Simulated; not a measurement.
# Sn2Ni2Y2, r2SCAN: a self-consistent calculation at fixed positions

Program: an electronic-structure code (development build), plane waves with its own PAW datasets. The cell is a known structure type with other elements put in, at an estimated volume. It was generated, and needn't be a real material.

## Input

Lengths are in Å, energies in eV and positions fractional. Keys for the starting density, mixing and convergence are left out.

```yaml
crystal:
  lattice:
    - [4.452694, 0.0, 0.0]
    - [0.0, 4.452694, 0.0]
    - [0.0, 0.0, 7.446611]
  atoms:
    - { symbol: Sn, position: [0.25, 0.25, 0.7285] }
    - { symbol: Sn, position: [0.75, 0.75, 0.2715] }
    - { symbol: Ni, position: [0.75, 0.25, 0.5] }
    - { symbol: Ni, position: [0.25, 0.75, 0.5] }
    - { symbol: "Y", position: [0.25, 0.25, 0.1678] }
    - { symbol: "Y", position: [0.75, 0.75, 0.8322] }
kpoints:
  mp_grid: { grid: [4, 4, 3], shift: [0.5, 0.5, 0.5] }
magnetization:
  spin_polarized: false
scf:
  occupations: { method: fermi_dirac }
  lower_state_search: "off"
hamiltonian:
  pseudopotentials: { kind: paw }
  xc: r2scan
basis:
  ecutwfc: 500
```

## Result

- Free energy: -31489.8673 eV per cell, -5248.3112 eV per atom (its zero depends on the PAW datasets)
- Energy extrapolated to zero smearing: -31489.7478 eV per cell
- Valence electrons: 86
- k-points at the start of the run: 6
- Spin: not polarised

Electrons near each atom are the smooth valence density's integral over a sphere (radii in Å: Sn 1.40, Ni 1.38, Y 1.40). The spheres may overlap, only waves up to 11 Å⁻¹ are summed, and the values aren't ionic charges.

| Atom | Electrons |
|---|---|
| Sn 1 | 12.30 |
| Sn 2 | 12.30 |
| Ni 3 | 17.28 |
| Ni 4 | 17.28 |
| Y 5 | 8.72 |
| Y 6 | 8.72 |

Long-wave Fourier components of the smooth valence density, as its integral over the cell times exp(-iG·r), in electrons:

| h k l | d, Å | Re | Im |
|---|---|---|---|
| 0 0 1 | 7.447 | -28.4 | 0.00 |
| 0 1 1 | 3.822 | 8.02 | 0.00 |
| 0 1 -1 | 3.822 | -8.02 | 0.00 |
| 1 0 1 | 3.822 | 8.02 | 0.00 |
| 1 0 -1 | 3.822 | -8.02 | 0.00 |
| 0 0 2 | 3.723 | 4.56 | 0.00 |
| 1 1 0 | 3.148 | 0.05 | 0.00 |
| 1 -1 0 | 3.148 | -0.05 | 0.00 |
| 1 1 1 | 2.900 | -29.6 | 0.00 |
| 1 1 -1 | 2.900 | -29.6 | 0.00 |
| 1 -1 1 | 2.900 | 29.6 | 0.00 |
| 1 -1 -1 | 2.900 | 29.6 | 0.00 |
| 0 1 2 | 2.856 | -12.4 | 0.00 |
| 0 1 -2 | 2.856 | 12.4 | 0.00 |

This state isn't known to be the ground state.
